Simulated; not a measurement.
# S8PbMo6, PBE: a self-consistent calculation at fixed positions

Program: an electronic-structure code (development build), plane waves with its own PAW datasets. The cell is strained, with displaced atoms. It was generated, and needn't be a real material.

## Input

Lengths are in Å, energies in eV and positions fractional. Keys for the starting density, mixing and convergence are left out.

```yaml
crystal:
  lattice:
    - [4.538669, 2.611243, 3.678284]
    - [-4.488937, 2.548556, 3.661959]
    - [-0.029423, -5.128178, 3.648101]
  atoms:
    - { symbol: S, position: [0.242368, 0.267023, 0.253394] }
    - { symbol: S, position: [0.750168, 0.757056, 0.747914] }
    - { symbol: S, position: [0.378364, 0.116739, 0.721782] }
    - { symbol: S, position: [0.727594, 0.39269, 0.122498] }
    - { symbol: S, position: [0.12122, 0.718671, 0.386161] }
    - { symbol: S, position: [0.612478, 0.858413, 0.260169] }
    - { symbol: S, position: [0.261216, 0.634075, 0.891564] }
    - { symbol: S, position: [0.872986, 0.246435, 0.595496] }
    - { symbol: Pb, position: [0.989859, 0.002846, 0.980675] }
    - { symbol: Mo, position: [0.215863, 0.418634, 0.56282] }
    - { symbol: Mo, position: [0.587982, 0.215263, 0.412753] }
    - { symbol: Mo, position: [0.422438, 0.539227, 0.213332] }
    - { symbol: Mo, position: [0.773957, 0.607594, 0.427175] }
    - { symbol: Mo, position: [0.42148, 0.756557, 0.6053] }
    - { symbol: Mo, position: [0.583078, 0.41935, 0.761559] }
kpoints:
  mp_grid: { grid: [3, 3, 3], shift: [0.5, 0.0, 0.0] }
magnetization:
  spin_polarized: false
scf:
  occupations: { method: fermi_dirac }
  lower_state_search: "off"
hamiltonian:
  pseudopotentials: { kind: paw }
  xc: pbe
basis:
  ecutwfc: 420
```

## Result

- Free energy: -48864.5470 eV per cell, -3257.6365 eV per atom (its zero depends on the PAW datasets)
- Energy extrapolated to zero smearing: -48864.4233 eV per cell
- Valence electrons: 146
- k-points at the start of the run: 14
- Spin: not polarised

Electrons near each atom are the smooth valence density's integral over a sphere (radii in Å: S 1.32, Pb 1.40, Mo 1.40). The spheres may overlap, only waves up to 11 Å⁻¹ are summed, and the values aren't ionic charges.

| Atom | Electrons |
|---|---|
| S 1 | 6.02 |
| S 2 | 5.81 |
| S 3 | 5.72 |
| S 4 | 5.84 |
| S 5 | 5.78 |
| S 6 | 5.80 |
| S 7 | 5.75 |
| S 8 | 5.79 |
| Pb 9 | 11.89 |
| Mo 10 | 13.42 |
| Mo 11 | 13.37 |
| Mo 12 | 13.62 |
| Mo 13 | 13.46 |
| Mo 14 | 13.43 |
| Mo 15 | 13.25 |

Long-wave Fourier components of the smooth valence density, as its integral over the cell times exp(-iG·r), in electrons:

| h k l | d, Å | Re | Im |
|---|---|---|---|
| 1 0 0 | 6.399 | -27.1 | 1.75 |
| 0 1 0 | 6.329 | -28.9 | -0.12 |
| 0 0 1 | 6.293 | -28.2 | 1.29 |
| 1 -1 0 | 4.513 | 16.0 | 2.13 |
| 1 0 -1 | 4.493 | 10.8 | -1.11 |
| 0 1 1 | 4.486 | 15.6 | 3.88 |
| 1 1 0 | 4.486 | 19.2 | 3.94 |
| 1 0 1 | 4.481 | 17.7 | -0.72 |
| 0 1 -1 | 4.439 | 16.5 | -2.73 |
| 1 -1 -1 | 3.684 | 14.5 | 1.14 |
| 1 1 1 | 3.663 | 24.8 | 2.22 |
| 1 -1 1 | 3.651 | 13.3 | -1.95 |
| 1 1 -1 | 3.643 | 12.3 | -4.31 |
| 2 0 0 | 3.200 | -1.36 | -1.42 |

This state isn't known to be the ground state.
